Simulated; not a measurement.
# ZrP, PBE: a self-consistent calculation at fixed positions

Program: an electronic-structure code (development build), plane waves with its own PAW datasets. The cell is a crystal's, with a point defect. It was generated, and needn't be a real material.

## Input

Lengths are in Å, energies in eV and positions fractional. Keys for the starting density, mixing and convergence are left out.

```yaml
crystal:
  lattice:
    - [2.802865, 0.040589, -0.013385]
    - [-1.366282, 2.34378, 0.019571]
    - [-0.021403, 0.023778, 4.48984]
  atoms:
    - { symbol: Zr, position: [0.166589, 0.516681, 0.288553] }
    - { symbol: P, position: [0.629252, 0.223403, 0.761378] }
kpoints:
  mp_grid: { grid: [7, 7, 4], shift: [0.5, 0.0, 0.0] }
magnetization:
  spin_polarized: false
scf:
  occupations: { method: gaussian, width: 0.1304 }
  lower_state_search: "off"
hamiltonian:
  pseudopotentials: { kind: paw }
  xc: pbe
basis:
  ecutwfc: 420
```

## Result

- Free energy: -4939.4581 eV per cell, -2469.7291 eV per atom (its zero depends on the PAW datasets)
- Energy extrapolated to zero smearing: -4939.4530 eV per cell
- Valence electrons: 17
- k-points at the start of the run: 99
- Spin: not polarised

Electrons near each atom are the smooth valence density's integral over a sphere (radii in Å: Zr 1.40, P 1.39). The spheres may overlap, only waves up to 11 Å⁻¹ are summed, and the values aren't ionic charges.

| Atom | Electrons |
|---|---|
| Zr 1 | 10.72 |
| P 2 | 4.76 |

Long-wave Fourier components of the smooth valence density, as its integral over the cell times exp(-iG·r), in electrons:

| h k l | d, Å | Re | Im |
|---|---|---|---|
| 0 0 1 | 4.489 | -1.86 | -5.18 |
| 1 0 0 | 2.442 | 1.59 | -3.13 |
| 1 -1 0 | 2.380 | -3.29 | 2.97 |
| 0 1 0 | 2.363 | -4.07 | -0.43 |
| 0 0 2 | 2.245 | -4.15 | 1.95 |
| 1 0 -1 | 2.148 | 2.95 | 2.88 |
| 1 0 1 | 2.143 | -3.86 | -1.32 |
| 1 -1 -1 | 2.115 | -2.54 | -2.27 |
| 0 1 1 | 2.101 | 1.66 | 3.28 |
| 1 -1 1 | 2.091 | 3.39 | 0.88 |
| 0 1 -1 | 2.082 | 0.03 | -3.44 |
| 1 0 -2 | 1.655 | -1.80 | 1.19 |
| 1 0 2 | 1.650 | -0.17 | 2.11 |
| 1 -1 -2 | 1.644 | 1.64 | -0.99 |

This state isn't known to be the ground state.
